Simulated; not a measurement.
# Pb2F4, PBE: a self-consistent calculation at fixed positions

Program: an electronic-structure code (development build), plane waves with its own PAW datasets. The cell is a slab in vacuum. It was generated, and needn't be a real material.

## Input

Lengths are in Å, energies in eV and positions fractional. Keys for the starting density, mixing and convergence are left out.

```yaml
crystal:
  lattice:
    - [3.964884, 0.0, 0.0]
    - [-2.139142, 3.556952, 0.0]
    - [0.0, 0.0, 21.64796083]
  atoms:
    - { symbol: Pb, position: [0.135051, 0.796076, 0.42432416] }
    - { symbol: Pb, position: [0.539515, 0.500655, 0.56854223] }
    - { symbol: F, position: [0.536256, 0.507127, 0.45960994] }
    - { symbol: F, position: [0.836784, 0.153245, 0.6188701] }
    - { symbol: F, position: [0.756219, 0.113384, 0.38112991] }
    - { symbol: F, position: [0.198427, 0.869986, 0.53472237] }
kpoints:
  mp_grid: { grid: [5, 5, 1], shift: [0.5, 0.5, 0.0] }
magnetization:
  spin_polarized: false
scf:
  occupations: { method: fermi_dirac }
hamiltonian:
  pseudopotentials: { kind: paw }
  xc: pbe
basis:
  ecutwfc: 420
```

## Result

- Free energy: -27048.0612 eV per cell, -4508.0102 eV per atom (its zero depends on the PAW datasets)
- Energy extrapolated to zero smearing: -27048.0612 eV per cell
- Valence electrons: 56
- k-points at the start of the run: 13
- Spin: not polarised

Electrons near each atom are the smooth valence density's integral over a sphere (radii in Å: Pb 1.40, F 0.96). The spheres may overlap, only waves up to 11 Å⁻¹ are summed, and the values aren't ionic charges.

| Atom | Electrons |
|---|---|
| Pb 1 | 11.88 |
| Pb 2 | 11.82 |
| F 3 | 6.75 |
| F 4 | 6.64 |
| F 5 | 6.67 |
| F 6 | 6.72 |

Long-wave Fourier components of the smooth valence density, as its integral over the cell times exp(-iG·r), in electrons:

| h k l | d, Å | Re | Im |
|---|---|---|---|
| 0 0 1 | 21.648 | -48.5 | -0.78 |
| 0 0 2 | 10.824 | 29.4 | 1.15 |
| 0 0 3 | 7.216 | -6.81 | -0.90 |
| 0 0 4 | 5.412 | -10.7 | 0.09 |
| 0 0 5 | 4.330 | 18.3 | 0.99 |
| 0 0 6 | 3.608 | -16.8 | -1.96 |
| 0 1 0 | 3.557 | -0.06 | 4.10 |
| 1 -1 0 | 3.527 | 0.64 | -5.49 |
| 0 1 1 | 3.510 | 5.10 | -8.46 |
| 0 1 -1 | 3.510 | -2.00 | -2.29 |
| 1 -1 1 | 3.481 | -4.03 | 11.3 |
| 1 -1 -1 | 3.481 | 0.24 | 2.65 |
| 1 0 0 | 3.398 | -3.15 | 2.47 |
| 0 1 2 | 3.379 | -10.7 | 12.9 |

This state isn't known to be the ground state.
